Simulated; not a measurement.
# SnSe4Cu2Hg, PBE +U with spin-orbit coupling: a self-consistent calculation at fixed positions

Program: an electronic-structure code (development build), plane waves with its own PAW datasets. The cell matches entry 1531986 of the Crystallography Open Database, at 1.017 times its volume per atom.

## Input

Lengths are in Å, energies in eV and positions fractional. Keys for the starting density, mixing and convergence are left out.

```yaml
crystal:
  lattice:
    - [0.0, 5.860866, 0.0]
    - [5.860866, 0.0, 0.0]
    - [2.930433, 2.930433, -5.740357]
  atoms:
    - { symbol: Sn, position: [0.5, 0.5, 0.0] }
    - { symbol: Se, position: [0.3973, 0.3973, 0.7236] }
    - { symbol: Se, position: [0.6027, 0.1209, 0.2764] }
    - { symbol: Se, position: [0.8791, 0.8791, 0.7236] }
    - { symbol: Se, position: [0.1209, 0.6027, 0.2764] }
    - { symbol: Cu, position: [0.75, 0.25, 0.5], spin: 1, spin_axis: [0.4139, 0.4139, -0.81078] }
    - { symbol: Cu, position: [0.25, 0.75, 0.5], spin: 1, spin_axis: [0.4139, 0.4139, -0.81078] }
    - { symbol: Hg, position: [0.0, 0.0, 0.0] }
kpoints:
  mp_grid: { grid: [4, 4, 3], shift: [0.5, 0.5, 0.0] }
magnetization:
  noncollinear: true
  spin_orbit: true
scf:
  occupations: { method: fermi_dirac, width: 0.0194 }
hamiltonian:
  pseudopotentials: { kind: paw_fr }
  xc: pbe
  hubbard:
    projectors: all-electron-ortho-atomic
    sites: [{ species: Cu, l: d, u_eff: 4.67 }]
basis:
  ecutwfc: 420
```

## Result

- Free energy: -55009.8974 eV per cell, -6876.2372 eV per atom (its zero depends on the PAW datasets)
- Energy extrapolated to zero smearing: -55009.8974 eV per cell
- Valence electrons: 136
- k-points at the start of the run: 26
- Spin: spinor wavefunctions, with every site's spin moment under 0.01 μB

Electrons near each atom are the smooth valence density's integral over a sphere (radii in Å: Sn 1.40, Se 1.40, Cu 1.40, Hg 1.40). The spheres may overlap, only waves up to 11 Å⁻¹ are summed, and the values aren't ionic charges.

| Atom | Electrons |
|---|---|
| Sn 1 | 12.33 |
| Se 2 | 15.11 |
| Se 3 | 15.11 |
| Se 4 | 15.11 |
| Se 5 | 15.11 |
| Cu 6 | 18.61 |
| Cu 7 | 18.61 |
| Hg 8 | 18.59 |

Eigenvalues of the Hubbard occupation matrices (spin and orbital together):

- Cu 6 3d: 0.98 0.98 0.99 0.99 0.99 0.99 0.99 0.99 0.99 0.99
- Cu 7 3d: 0.98 0.98 0.99 0.99 0.99 0.99 0.99 0.99 0.99 0.99

Long-wave Fourier components of the smooth valence density, as its integral over the cell times exp(-iG·r), in electrons:

| h k l | d, Å | Re | Im |
|---|---|---|---|
| 0 0 1 | 5.740 | -15.5 | 0.00 |
| 0 1 0 | 5.220 | 3.56 | 0.00 |
| 0 1 1 | 5.220 | 3.56 | 0.00 |
| 1 0 0 | 5.220 | 3.56 | 0.00 |
| 1 0 1 | 5.220 | 3.56 | 0.00 |
| 1 1 1 | 4.144 | -7.26 | 0.00 |
| 1 -1 0 | 4.144 | -7.26 | 0.00 |
| 1 1 0 | 3.360 | 53.0 | 45.8 |
| 1 1 2 | 3.360 | 53.0 | -45.8 |
| 1 -1 1 | 3.360 | 53.0 | 45.8 |
| 1 -1 -1 | 3.360 | 53.0 | -45.8 |
| 0 1 2 | 3.204 | 6.89 | 0.00 |
| 0 1 -1 | 3.204 | 6.89 | 0.00 |
| 1 0 2 | 3.204 | 6.89 | 0.00 |

This state isn't known to be the ground state.
